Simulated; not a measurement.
# RbHgF3, Hartree-Fock: a self-consistent calculation at fixed positions

Program: an electronic-structure code (development build), plane waves with its own PAW datasets. The cell is strained, with displaced atoms. It was generated, and needn't be a real material.

## Input

Lengths are in Å, energies in eV and positions fractional. Keys for the starting density, mixing and convergence are left out.

```yaml
crystal:
  lattice:
    - [4.390179, -0.012482, 0.02861]
    - [-0.012482, 4.395522, 0.023856]
    - [0.02861, 0.023856, 4.352925]
  atoms:
    - { symbol: Rb, position: [0.98503, 0.015052, 0.978455] }
    - { symbol: Hg, position: [0.495165, 0.526645, 0.474113] }
    - { symbol: F, position: [0.991399, 0.528932, 0.483531] }
    - { symbol: F, position: [0.548269, 0.989284, 0.485299] }
    - { symbol: F, position: [0.525494, 0.469806, 0.970923] }
kpoints:
  mp_grid: { grid: [3, 3, 3], shift: [0, 0, 0] }
magnetization:
  spin_polarized: false
scf:
  occupations: { method: cold, width: 0.0108 }
hamiltonian:
  pseudopotentials: { kind: paw }
  xc: hf
basis:
  ecutwfc: 420
```

## Result

The hybrid ran on the mesh above. Its free energy and density were then corrected to a 4×4×4 mesh, by adding the change that a PBE run showed between the two meshes.

- Free energy: -19309.7537 eV per cell, -3861.9507 eV per atom (its zero depends on the PAW datasets)
- Valence electrons: 50
- k-points at the start of the run: 14
- Spin: not polarised

Electrons near each atom are the smooth valence density's integral over a sphere (radii in Å: Rb 1.40, Hg 1.40, F 0.96). The spheres may overlap, only waves up to 11 Å⁻¹ are summed, and the values aren't ionic charges.

| Atom | Electrons |
|---|---|
| Rb 1 | 7.45 |
| Hg 2 | 18.53 |
| F 3 | 6.85 |
| F 4 | 6.87 |
| F 5 | 6.85 |

Long-wave Fourier components of the smooth valence density, as the integral over the cell of the density times exp(-iG·r), in electrons:

| h k l | d, Å | Re | Im |
|---|---|---|---|
| 0 1 0 | 4.395 | -15.7 | 2.40 |
| 1 0 0 | 4.390 | -15.7 | 3.40 |
| 0 0 1 | 4.353 | -15.9 | -1.80 |
| 1 -1 0 | 3.115 | 11.4 | 2.12 |
| 1 0 1 | 3.111 | 11.1 | 1.25 |
| 0 1 1 | 3.110 | 12.0 | -3.32 |
| 1 1 0 | 3.097 | 11.5 | 0.52 |
| 0 1 -1 | 3.076 | 10.3 | -6.63 |
| 1 0 -1 | 3.071 | 11.1 | -1.86 |
| 1 1 1 | 2.544 | 7.41 | 0.34 |
| 1 -1 1 | 2.535 | 7.58 | -3.35 |
| 1 -1 -1 | 2.531 | 6.31 | -4.37 |
| 1 1 -1 | 2.503 | 7.48 | -0.83 |
| 0 2 0 | 2.198 | 23.8 | -2.80 |

This state isn't known to be the ground state.
